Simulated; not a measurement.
# NaO2Rh, r2SCAN: a self-consistent calculation at fixed positions

Program: an electronic-structure code (development build), plane waves with its own PAW datasets. The cell matches entry 1540092 of the Crystallography Open Database, at 1.010 times its volume per atom.

## Input

Lengths are in Å, energies in eV and positions fractional. Keys for the starting density, mixing and convergence are left out.

```yaml
crystal:
  lattice:
    - [3.107726, 0.0, 0.0]
    - [-1.553863, 2.691373, 0.0]
    - [0.0, -1.794245, 5.193589]
  atoms:
    - { symbol: Na, position: [0.0, 0.0, 0.0] }
    - { symbol: O, position: [0.234, 0.468, 0.702] }
    - { symbol: O, position: [0.766, 0.532, 0.298] }
    - { symbol: Rh, position: [0.5, 0.0, 0.5] }
kpoints:
  mp_grid: { grid: [7, 7, 4], shift: [0.0, 0.5, 0.0] }
magnetization:
  spin_polarized: false
scf:
  occupations: { method: fermi_dirac, width: 0.014 }
  lower_state_search: "off"
hamiltonian:
  pseudopotentials: { kind: paw }
  xc: r2scan
basis:
  ecutwfc: 500
```

## Result

- Free energy: -9041.2493 eV per cell, -2260.3123 eV per atom (its zero depends on the PAW datasets)
- Energy extrapolated to zero smearing: -9041.2493 eV per cell
- Valence electrons: 38
- k-points at the start of the run: 60
- Spin: not polarised

Electrons near each atom are the smooth valence density's integral over a sphere (radii in Å: Na 1.40, O 0.95, Rh 1.40). The spheres may overlap, only waves up to 11 Å⁻¹ are summed, and the values aren't ionic charges.

| Atom | Electrons |
|---|---|
| Na 1 | 8.50 |
| O 2 | 5.70 |
| O 3 | 5.70 |
| Rh 4 | 16.54 |

Long-wave Fourier components of the smooth valence density, as its integral over the cell times exp(-iG·r), in electrons:

| h k l | d, Å | Re | Im |
|---|---|---|---|
| 0 0 1 | 5.194 | -9.60 | 0.00 |
| 1 0 0 | 2.652 | -2.41 | 0.00 |
| 1 -1 0 | 2.652 | -2.41 | 0.00 |
| 0 1 -1 | 2.652 | -2.41 | 0.00 |
| 0 0 2 | 2.597 | 8.84 | 0.00 |
| 1 0 -1 | 2.544 | 7.57 | 0.00 |
| 1 -1 1 | 2.544 | 7.57 | 0.00 |
| 0 1 0 | 2.544 | 7.57 | 0.00 |
| 0 1 -2 | 2.214 | 19.8 | 0.00 |
| 1 0 1 | 2.214 | 19.8 | 0.00 |
| 1 -1 -1 | 2.214 | 19.8 | 0.00 |
| 1 0 -2 | 2.037 | 1.40 | 0.00 |
| 1 -1 2 | 2.037 | 1.40 | 0.00 |
| 0 1 1 | 2.037 | 1.40 | 0.00 |

This state isn't known to be the ground state.
